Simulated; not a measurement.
# S8Y4Zr2Au2, a composed functional: a self-consistent calculation at fixed positions

Program: an electronic-structure code (development build), plane waves with its own PAW datasets. The cell is a known structure type with other elements put in, at an estimated volume. It was generated, and needn't be a real material.

## Input

Lengths are in Å, energies in eV and positions fractional. Keys for the starting density, mixing and convergence are left out.

```yaml
crystal:
  lattice:
    - [3.900744, 0.0, 0.0]
    - [1.950372, -6.593468, 0.0]
    - [0.0, 0.0, -13.506111]
  atoms:
    - { symbol: S, position: [0.26425, 0.4715, 0.38935] }
    - { symbol: S, position: [0.73575, 0.5285, 0.88935] }
    - { symbol: S, position: [0.73575, 0.5285, 0.61065] }
    - { symbol: S, position: [0.26425, 0.4715, 0.11065] }
    - { symbol: "Y", position: [0.36578, 0.26844, 0.93685] }
    - { symbol: "Y", position: [0.63422, 0.73156, 0.43685] }
    - { symbol: "Y", position: [0.63422, 0.73156, 0.06315] }
    - { symbol: "Y", position: [0.36578, 0.26844, 0.56315] }
    - { symbol: S, position: [0.0, 0.0, 0.0] }
    - { symbol: S, position: [0.0, 0.0, 0.5] }
    - { symbol: Zr, position: [0.11015, 0.7797, 0.75] }
    - { symbol: Zr, position: [0.88985, 0.2203, 0.25] }
    - { symbol: S, position: [0.43252, 0.13496, 0.75] }
    - { symbol: S, position: [0.56748, 0.86504, 0.25] }
    - { symbol: Au, position: [0.83744, 0.32512, 0.75] }
    - { symbol: Au, position: [0.16256, 0.67488, 0.25] }
kpoints:
  mp_grid: { grid: [5, 3, 2], shift: [0.0, 0.5, 0.5] }
magnetization:
  spin_polarized: false
scf:
  occupations: { method: fermi_dirac, width: 0.011 }
  lower_state_search: "off"
hamiltonian:
  pseudopotentials: { kind: paw }
  xc:
    exchange: { pbe: { weight: 1.0, kappa: 0.762, mu: 0.2211 } }
    correlation: pbe
basis:
  ecutwfc: 420
```

## Result

- Free energy: -57295.1323 eV per cell, -3580.9458 eV per atom (its zero depends on the PAW datasets)
- Energy extrapolated to zero smearing: -57295.1274 eV per cell
- Valence electrons: 154
- k-points at the start of the run: 8
- Spin: not polarised

Electrons near each atom are the smooth valence density's integral over a sphere (radii in Å: S 1.32, Y 1.40, Zr 1.40, Au 1.40). The spheres may overlap, only waves up to 11 Å⁻¹ are summed, and the values aren't ionic charges.

| Atom | Electrons |
|---|---|
| S 1 | 5.57 |
| S 2 | 5.57 |
| S 3 | 5.57 |
| S 4 | 5.57 |
| Y 5 | 8.96 |
| Y 6 | 8.96 |
| Y 7 | 8.96 |
| Y 8 | 8.96 |
| S 9 | 5.37 |
| S 10 | 5.37 |
| Zr 11 | 9.73 |
| Zr 12 | 9.73 |
| S 13 | 5.68 |
| S 14 | 5.68 |
| Au 15 | 18.33 |
| Au 16 | 18.33 |

Long-wave Fourier components of the smooth valence density, as its integral over the cell times exp(-iG·r), in electrons:

| h k l | d, Å | Re | Im |
|---|---|---|---|
| 0 0 2 | 6.753 | -24.9 | 0.00 |
| 0 1 0 | 6.593 | -19.0 | 0.00 |
| 0 1 1 | 5.925 | 29.0 | 0.00 |
| 0 1 -1 | 5.925 | -29.0 | 0.00 |
| 0 1 2 | 4.718 | 8.20 | 0.00 |
| 0 1 -2 | 4.718 | 8.20 | 0.00 |
| 1 0 0 | 3.740 | 7.64 | 0.00 |
| 1 1 0 | 3.740 | 7.64 | 0.00 |
| 0 1 3 | 3.718 | 6.40 | 0.00 |
| 0 1 -3 | 3.718 | -6.40 | 0.00 |
| 1 0 1 | 3.605 | -12.5 | 0.00 |
| 1 0 -1 | 3.605 | 12.5 | 0.00 |
| 1 1 1 | 3.605 | 12.5 | 0.00 |
| 1 1 -1 | 3.605 | -12.5 | 0.00 |

This state isn't known to be the ground state.
